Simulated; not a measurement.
# Cl10Mo2Tm4, a composed functional: a self-consistent calculation at fixed positions

Program: an electronic-structure code (development build), plane waves with its own PAW datasets. The cell is a known structure type with other elements put in, at an estimated volume. It was generated, and needn't be a real material.

## Input

Lengths are in Å, energies in eV and positions fractional. Keys for the starting density, mixing and convergence are left out.

```yaml
crystal:
  lattice:
    - [0.0, 6.645691, 0.0]
    - [7.807257, -3.322845, 0.0]
    - [0.704966, 0.0, -7.268188]
  atoms:
    - { symbol: Cl, position: [0.2891, 0.4392, 0.6852] }
    - { symbol: Cl, position: [0.8499, 0.5608, 0.8148] }
    - { symbol: Cl, position: [0.7109, 0.5608, 0.3148] }
    - { symbol: Cl, position: [0.1501, 0.4392, 0.1852] }
    - { symbol: Cl, position: [0.5312, 0.8172, 0.9267] }
    - { symbol: Cl, position: [0.714, 0.1828, 0.5733] }
    - { symbol: Cl, position: [0.4688, 0.1828, 0.0733] }
    - { symbol: Cl, position: [0.286, 0.8172, 0.4267] }
    - { symbol: Cl, position: [0.0682, 0.0, 0.75] }
    - { symbol: Cl, position: [0.9318, 0.0, 0.25] }
    - { symbol: Mo, position: [0.5, 0.5, 0.0] }
    - { symbol: Mo, position: [0.0, 0.5, 0.5] }
    - { symbol: Tm, position: [0.66897, 0.79288, 0.56761] }
    - { symbol: Tm, position: [0.87609, 0.20712, 0.93239] }
    - { symbol: Tm, position: [0.33103, 0.20712, 0.43239] }
    - { symbol: Tm, position: [0.12391, 0.79288, 0.06761] }
kpoints:
  mp_grid: { grid: [3, 3, 3], shift: [0.0, 0.5, 0.0] }
magnetization:
  spin_polarized: false
scf:
  occupations: { method: fermi_dirac, width: 0.0137 }
  lower_state_search: "off"
hamiltonian:
  pseudopotentials: { kind: paw }
  xc: { exchange: { rpw86: 0.29, b88: 0.71 }, correlation: lda }
basis:
  ecutwfc: 420
```

## Result

- Free energy: -73263.2815 eV per cell, -4578.9551 eV per atom (its zero depends on the PAW datasets)
- Energy extrapolated to zero smearing: -73263.2371 eV per cell
- Valence electrons: 190
- k-points at the start of the run: 10
- Spin: not polarised

Electrons near each atom are the smooth valence density's integral over a sphere (radii in Å: Cl 1.28, Mo 1.40, Tm 1.40). The spheres may overlap, only waves up to 11 Å⁻¹ are summed, and the values aren't ionic charges.

| Atom | Electrons |
|---|---|
| Cl 1 | 6.33 |
| Cl 2 | 6.33 |
| Cl 3 | 6.33 |
| Cl 4 | 6.33 |
| Cl 5 | 6.31 |
| Cl 6 | 6.31 |
| Cl 7 | 6.31 |
| Cl 8 | 6.31 |
| Cl 9 | 6.31 |
| Cl 10 | 6.31 |
| Mo 11 | 12.50 |
| Mo 12 | 12.50 |
| Tm 13 | 20.84 |
| Tm 14 | 20.84 |
| Tm 15 | 20.84 |
| Tm 16 | 20.84 |

Long-wave Fourier components of the smooth valence density, as its integral over the cell times exp(-iG·r), in electrons:

| h k l | d, Å | Re | Im |
|---|---|---|---|
| 0 1 0 | 7.771 | -3.05 | 0.00 |
| 1 -1 0 | 6.111 | 9.73 | 0.00 |
| 1 0 0 | 6.111 | 9.73 | 0.00 |
| 1 -1 -1 | 4.767 | 7.95 | 0.00 |
| 1 0 1 | 4.767 | -7.95 | 0.00 |
| 1 0 -1 | 4.592 | 40.6 | 0.00 |
| 1 -1 1 | 4.592 | -40.6 | 0.00 |
| 1 -2 0 | 4.086 | -2.36 | 0.00 |
| 1 1 0 | 4.086 | -2.36 | 0.00 |
| 0 2 0 | 3.885 | -31.8 | 0.00 |
| 1 -2 -1 | 3.683 | -75.2 | 0.00 |
| 1 1 1 | 3.683 | 75.2 | 0.00 |
| 0 0 2 | 3.634 | 54.1 | 0.00 |
| 1 -2 1 | 3.451 | -50.9 | 0.00 |

This state isn't known to be the ground state.
